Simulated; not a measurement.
# Au2Rh2Rb2, a composed functional +U: a self-consistent calculation at fixed positions

Program: an electronic-structure code (development build), plane waves with its own PAW datasets. The cell is a known structure type with other elements put in, at an estimated volume. It was generated, and needn't be a real material.

## Input

Lengths are in Å, energies in eV and positions fractional. Keys for the starting density, mixing and convergence are left out.

```yaml
crystal:
  lattice:
    - [5.55700429, 0.0, 0.0]
    - [0.0, 4.75378512, 0.0]
    - [0.0, 0.0, 6.74498299]
  atoms:
    - { symbol: Au, position: [0.25, 0.0, 0.2965] }
    - { symbol: Au, position: [0.75, 0.0, 0.7035] }
    - { symbol: Rh, position: [0.0, 0.0, 0.0] }
    - { symbol: Rh, position: [0.5, 0.0, 0.0] }
    - { symbol: Rb, position: [0.25, 0.5, 0.7073] }
    - { symbol: Rb, position: [0.75, 0.5, 0.2927] }
kpoints:
  mp_grid: { grid: [3, 4, 3], shift: [0.0, 0.0, 0.0] }
magnetization:
  spin_polarized: false
scf:
  occupations: { method: tetrahedron }
  lower_state_search: "off"
hamiltonian:
  pseudopotentials: { kind: paw }
  xc: { exchange: { pbe: 0.62, rpw86: 0.38 }, correlation: vwn5 }
  hubbard:
    projectors: all-electron-ortho-atomic
    sites: [{ species: Rh, l: d, u_eff: 1.12 }]
basis:
  ecutwfc: 420
```

## Result

- Free energy: -46133.0392 eV per cell, -7688.8399 eV per atom (its zero depends on the PAW datasets)
- Valence electrons: 90
- k-points at the start of the run: 12
- Spin: not polarised

Electrons near each atom are the smooth valence density's integral over a sphere (radii in Å: Au 1.40, Rh 1.40, Rb 1.40). The spheres may overlap, only waves up to 11 Å⁻¹ are summed, and the values aren't ionic charges.

| Atom | Electrons |
|---|---|
| Au 1 | 17.96 |
| Au 2 | 17.96 |
| Rh 3 | 16.30 |
| Rh 4 | 16.30 |
| Rb 5 | 7.49 |
| Rb 6 | 7.49 |

Eigenvalues of the Hubbard occupation matrices (for one spin):

- Rh 3 4d: 0.62 0.86 0.92 0.97 0.97
- Rh 4 4d: 0.62 0.86 0.92 0.97 0.97

Long-wave Fourier components of the smooth valence density, as its integral over the cell times exp(-iG·r), in electrons:

| h k l | d, Å | Re | Im |
|---|---|---|---|
| 0 0 1 | 6.745 | 17.2 | 0.00 |
| 0 1 0 | 4.754 | 46.5 | 0.00 |
| 1 0 1 | 4.289 | -17.1 | 0.00 |
| 1 0 -1 | 4.289 | 17.1 | 0.00 |
| 0 1 1 | 3.886 | 20.3 | 0.00 |
| 0 1 -1 | 3.886 | 20.3 | 0.00 |
| 0 0 2 | 3.373 | -6.31 | 0.00 |
| 1 1 1 | 3.184 | -32.2 | 0.00 |
| 1 1 -1 | 3.184 | 32.2 | 0.00 |
| 1 -1 1 | 3.184 | -32.2 | 0.00 |
| 1 -1 -1 | 3.184 | 32.2 | 0.00 |
| 1 0 2 | 2.883 | 8.51 | 0.00 |
| 1 0 -2 | 2.883 | -8.51 | 0.00 |
| 2 0 0 | 2.779 | -9.08 | 0.00 |

This state isn't known to be the ground state.
